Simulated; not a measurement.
# Nd2Cu2O2S2, PBE +U: a self-consistent calculation at fixed positions

Program: an electronic-structure code (development build), plane waves with its own PAW datasets. The cell matches entry 1532331 of the Crystallography Open Database, at 0.971 times its volume per atom.

## Input

Lengths are in Å, energies in eV and positions fractional. Keys for the starting density, mixing and convergence are left out.

```yaml
crystal:
  lattice:
    - [3.88073726, 0.0, 0.0]
    - [0.0, 3.88073726, 0.0]
    - [0.0, 0.0, 8.34463459]
  atoms:
    - { symbol: Nd, position: [0.25, 0.25, 0.1444] }
    - { symbol: Nd, position: [0.75, 0.75, 0.8556] }
    - { symbol: Cu, position: [0.25, 0.75, 0.5] }
    - { symbol: Cu, position: [0.75, 0.25, 0.5] }
    - { symbol: O, position: [0.25, 0.75, 0.0] }
    - { symbol: O, position: [0.75, 0.25, 0.0] }
    - { symbol: S, position: [0.25, 0.25, 0.666] }
    - { symbol: S, position: [0.75, 0.75, 0.334] }
kpoints:
  mp_grid: { grid: [5, 5, 2], shift: [0.5, 0.5, 0.0] }
magnetization:
  spin_polarized: true
scf:
  occupations: { method: fermi_dirac, width: 0.0725 }
hamiltonian:
  pseudopotentials: { kind: paw }
  xc: pbe
  hubbard:
    projectors: all-electron-ortho-atomic
    sites:
      - { species: Cu, l: d, u_eff: 6.11 }
      - { species: Nd, l: f, u_eff: 3.3 }
basis:
  ecutwfc: 420
```

## Result

- Free energy: -30860.0027 eV per cell, -3857.5003 eV per atom (its zero depends on the PAW datasets)
- Energy extrapolated to zero smearing: -30860.0027 eV per cell
- Valence electrons: 90
- k-points at the start of the run: 26 (the crystal's symmetry wasn't imposed)
- Spin: collinear
- Total spin moment of the cell: about 6.0 μB

Electrons near each atom are the smooth valence density's integral over a sphere (radii in Å: Nd 1.40, Cu 1.40, O 0.95, S 1.32). The spheres may overlap, only waves up to 11 Å⁻¹ are summed, and the values aren't ionic charges. The spin moments are the program's own, from other spheres that don't overlap.

| Atom | Electrons | Spin moment, μB |
|---|---|---|
| Nd 1 | 11.58 | 2.86 |
| Nd 2 | 11.58 | 2.86 |
| Cu 3 | 18.74 | 0.00 |
| Cu 4 | 18.74 | 0.00 |
| O 5 | 5.76 | -0.02 |
| O 6 | 5.76 | -0.02 |
| S 7 | 5.47 | -0.01 |
| S 8 | 5.47 | -0.01 |

Long-wave Fourier components of the smooth valence density, as its integral over the cell times exp(-iG·r), in electrons:

| h k l | d, Å | Re | Im |
|---|---|---|---|
| 0 0 1 | 8.345 | -15.0 | 0.00 |
| 0 0 2 | 4.172 | 35.1 | 0.00 |
| 0 1 1 | 3.519 | -6.48 | 0.00 |
| 0 1 -1 | 3.519 | 6.48 | 0.00 |
| 1 0 1 | 3.519 | -6.48 | 0.00 |
| 1 0 -1 | 3.519 | 6.48 | 0.00 |
| 0 1 2 | 2.842 | -16.0 | 0.00 |
| 0 1 -2 | 2.842 | 16.0 | 0.00 |
| 1 0 2 | 2.842 | -16.0 | 0.00 |
| 1 0 -2 | 2.842 | 16.0 | 0.00 |
| 0 0 3 | 2.781 | -25.9 | 0.00 |
| 1 1 0 | 2.744 | 20.5 | 0.00 |
| 1 -1 0 | 2.744 | -20.5 | 0.00 |
| 1 1 1 | 2.607 | -23.7 | 0.00 |

This state isn't known to be the ground state. An open f shell has many self-consistent states, and a run often ends in a higher one.
